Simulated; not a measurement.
# Bi2In2, r2SCAN: a self-consistent calculation at fixed positions

Program: an electronic-structure code (development build), plane waves with its own PAW datasets. The cell is a known structure type with other elements put in, at an estimated volume. It was generated, and needn't be a real material.

## Input

Lengths are in Å, energies in eV and positions fractional. Keys for the starting density, mixing and convergence are left out.

```yaml
crystal:
  lattice:
    - [5.22, 0.0, 0.0]
    - [0.0, 5.22, 0.0]
    - [0.0, 0.0, 4.46743]
  atoms:
    - { symbol: Bi, position: [0.5, 0.5, 0.0] }
    - { symbol: In, position: [0.0, 0.5, 0.5] }
    - { symbol: In, position: [0.5, 0.0, 0.5] }
    - { symbol: Bi, position: [0.0, 0.0, 0.0] }
kpoints:
  mp_grid: { grid: [4, 4, 4], shift: [0.5, 0.5, 0.5] }
magnetization:
  spin_polarized: false
scf:
  occupations: { method: fermi_dirac }
  lower_state_search: "off"
hamiltonian:
  pseudopotentials: { kind: paw }
  xc: r2scan
basis:
  ecutwfc: 500
```

## Result

- Free energy: -36045.3404 eV per cell, -9011.3351 eV per atom (its zero depends on the PAW datasets)
- Energy extrapolated to zero smearing: -36045.2927 eV per cell
- Valence electrons: 56
- k-points at the start of the run: 6
- Spin: not polarised

Electrons near each atom are the smooth valence density's integral over a sphere (radii in Å: Bi 1.40, In 1.40). The spheres may overlap, only waves up to 11 Å⁻¹ are summed, and the values aren't ionic charges.

| Atom | Electrons |
|---|---|
| Bi 1 | 12.75 |
| In 2 | 11.31 |
| In 3 | 11.31 |
| Bi 4 | 12.75 |

Long-wave Fourier components of the smooth valence density, as the integral over the cell of the density times exp(-iG·r), in electrons:

| h k l | d, Å | Re | Im |
|---|---|---|---|
| 0 0 1 | 4.467 | 2.10 | 0.00 |
| 1 1 0 | 3.691 | 1.48 | 0.00 |
| 1 -1 0 | 3.691 | 1.48 | 0.00 |
| 1 1 1 | 2.845 | 29.2 | 0.00 |
| 1 1 -1 | 2.845 | 29.2 | 0.00 |
| 1 -1 1 | 2.845 | 29.2 | 0.00 |
| 1 -1 -1 | 2.845 | 29.2 | 0.00 |
| 0 2 0 | 2.610 | 26.5 | 0.00 |
| 2 0 0 | 2.610 | 26.5 | 0.00 |
| 0 2 1 | 2.254 | -0.46 | 0.00 |
| 0 2 -1 | 2.254 | -0.46 | 0.00 |
| 2 0 1 | 2.254 | -0.46 | 0.00 |
| 2 0 -1 | 2.254 | -0.46 | 0.00 |
| 0 0 2 | 2.234 | 21.5 | 0.00 |

This state isn't known to be the ground state.
